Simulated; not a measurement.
# HgC4F6, PBE: a self-consistent calculation at fixed positions

Program: an electronic-structure code (development build), plane waves with its own PAW datasets. The cell is disordered. It was generated, and needn't be a real material.

## Input

Lengths are in Å, energies in eV and positions fractional. Keys for the starting density, mixing and convergence are left out.

```yaml
crystal:
  lattice:
    - [5.643382, -0.554362, -0.279135]
    - [-0.662885, 5.235775, 0.020212]
    - [-0.033717, -0.434068, 5.631832]
  atoms:
    - { symbol: Hg, position: [0.402998, 0.413154, 0.780468] }
    - { symbol: C, position: [0.924368, 0.304171, 0.495703] }
    - { symbol: C, position: [0.664348, 0.790683, 0.183905] }
    - { symbol: F, position: [0.033478, 0.892333, 0.419775] }
    - { symbol: F, position: [0.900306, 0.527724, 0.966549] }
    - { symbol: C, position: [0.762828, 0.913198, 0.72284] }
    - { symbol: C, position: [0.230743, 0.577257, 0.251869] }
    - { symbol: F, position: [0.437328, 0.97708, 0.463943] }
    - { symbol: F, position: [0.182748, 0.865694, 0.781021] }
    - { symbol: F, position: [0.559867, 0.36404, 0.311294] }
    - { symbol: F, position: [0.248973, 0.072699, 0.13844] }
kpoints:
  mp_grid: { grid: [3, 4, 3], shift: [0.0, 0.0, 0.5] }
magnetization:
  spin_polarized: false
scf:
  occupations: { method: fermi_dirac }
  lower_state_search: "off"
hamiltonian:
  pseudopotentials: { kind: paw }
  xc: pbe
basis:
  ecutwfc: 420
```

## Result

- Free energy: -19629.2255 eV per cell, -1784.4750 eV per atom (its zero depends on the PAW datasets)
- Energy extrapolated to zero smearing: -19629.0852 eV per cell
- Valence electrons: 78
- k-points at the start of the run: 19
- Spin: not polarised

Electrons near each atom are the smooth valence density's integral over a sphere (radii in Å: Hg 1.40, C 1.06, F 0.96). The spheres may overlap, only waves up to 11 Å⁻¹ are summed, and the values aren't ionic charges.

| Atom | Electrons |
|---|---|
| Hg 1 | 18.19 |
| C 2 | 2.75 |
| C 3 | 2.71 |
| F 4 | 6.44 |
| F 5 | 6.48 |
| C 6 | 2.73 |
| C 7 | 2.72 |
| F 8 | 6.46 |
| F 9 | 6.46 |
| F 10 | 6.46 |
| F 11 | 6.45 |

Long-wave Fourier components of the smooth valence density, as its integral over the cell times exp(-iG·r), in electrons:

| h k l | d, Å | Re | Im |
|---|---|---|---|
| 0 0 1 | 5.622 | -1.77 | 5.87 |
| 1 0 0 | 5.524 | -9.76 | -15.7 |
| 0 1 0 | 5.128 | -3.66 | -2.35 |
| 1 -1 0 | 4.270 | 11.2 | -18.5 |
| 1 0 -1 | 4.075 | -3.87 | 2.63 |
| 0 1 -1 | 3.959 | -12.4 | 9.47 |
| 1 0 1 | 3.818 | 8.81 | -5.02 |
| 0 1 1 | 3.639 | -10.9 | -10.2 |
| 1 -1 1 | 3.434 | -1.19 | 5.00 |
| 1 1 0 | 3.395 | 6.55 | 6.51 |
| 1 -1 -1 | 3.369 | 8.17 | -9.32 |
| 1 1 -1 | 3.038 | 3.83 | -7.95 |
| 0 0 2 | 2.811 | -11.0 | 11.8 |
| 1 1 1 | 2.790 | -16.1 | 2.33 |

This state isn't known to be the ground state.
